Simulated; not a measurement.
# C6Pt2, PBE: a self-consistent calculation at fixed positions

Program: an electronic-structure code (development build), plane waves with its own PAW datasets. The cell is a known structure type with other elements put in, then strained and with its atoms displaced. It was generated, and needn't be a real material.

## Input

Lengths are in Å, energies in eV and positions fractional. Keys for the starting density, mixing and convergence are left out.

```yaml
crystal:
  lattice:
    - [4.27857, -0.022452, 0.019687]
    - [-0.022452, 4.249683, 0.025957]
    - [0.019687, 0.025957, 4.252652]
  atoms:
    - { symbol: C, position: [0.247941, 0.998286, 0.485915] }
    - { symbol: C, position: [0.498423, 0.736186, 0.999745] }
    - { symbol: C, position: [0.74013, 0.984942, 0.496572] }
    - { symbol: C, position: [0.512661, 0.252551, 0.99273] }
    - { symbol: C, position: [0.005816, 0.505584, 0.754073] }
    - { symbol: C, position: [0.977779, 0.503399, 0.234316] }
    - { symbol: Pt, position: [0.99953, 0.994913, 0.008748] }
    - { symbol: Pt, position: [0.485399, 0.509583, 0.500988] }
kpoints:
  mp_grid: { grid: [4, 4, 4], shift: [0.5, 0.0, 0.0] }
magnetization:
  spin_polarized: false
scf:
  occupations: { method: fermi_dirac }
  lower_state_search: "off"
hamiltonian:
  pseudopotentials: { kind: paw }
  xc: pbe
basis:
  ecutwfc: 420
```

## Result

- Free energy: -26527.5295 eV per cell, -3315.9412 eV per atom (its zero depends on the PAW datasets)
- Energy extrapolated to zero smearing: -26527.4711 eV per cell
- Valence electrons: 60
- k-points at the start of the run: 32
- Spin: not polarised

Electrons near each atom are the smooth valence density's integral over a sphere (radii in Å: C 1.06, Pt 1.40). The spheres may overlap, only waves up to 11 Å⁻¹ are summed, and the values aren't ionic charges.

| Atom | Electrons |
|---|---|
| C 1 | 3.37 |
| C 2 | 3.37 |
| C 3 | 3.35 |
| C 4 | 3.34 |
| C 5 | 3.35 |
| C 6 | 3.37 |
| Pt 7 | 17.06 |
| Pt 8 | 17.08 |

Long-wave Fourier components of the smooth valence density, as its integral over the cell times exp(-iG·r), in electrons:

| h k l | d, Å | Re | Im |
|---|---|---|---|
| 1 0 0 | 4.278 | -0.10 | -0.72 |
| 0 0 1 | 4.252 | 0.32 | -0.83 |
| 0 1 0 | 4.249 | -0.26 | 1.71 |
| 1 -1 0 | 3.031 | 17.2 | 0.98 |
| 1 0 1 | 3.030 | 17.8 | 0.46 |
| 0 1 1 | 3.024 | 16.8 | -1.44 |
| 1 0 -1 | 3.002 | 17.2 | 1.93 |
| 1 1 0 | 2.999 | 17.2 | 0.56 |
| 0 1 -1 | 2.987 | 16.4 | 0.38 |
| 1 -1 -1 | 2.471 | 0.17 | -1.15 |
| 1 1 1 | 2.469 | -0.16 | -0.40 |
| 1 -1 1 | 2.466 | -0.47 | -2.07 |
| 1 1 -1 | 2.433 | 0.75 | 0.47 |
| 2 0 0 | 2.139 | 16.5 | 1.25 |

This state isn't known to be the ground state.
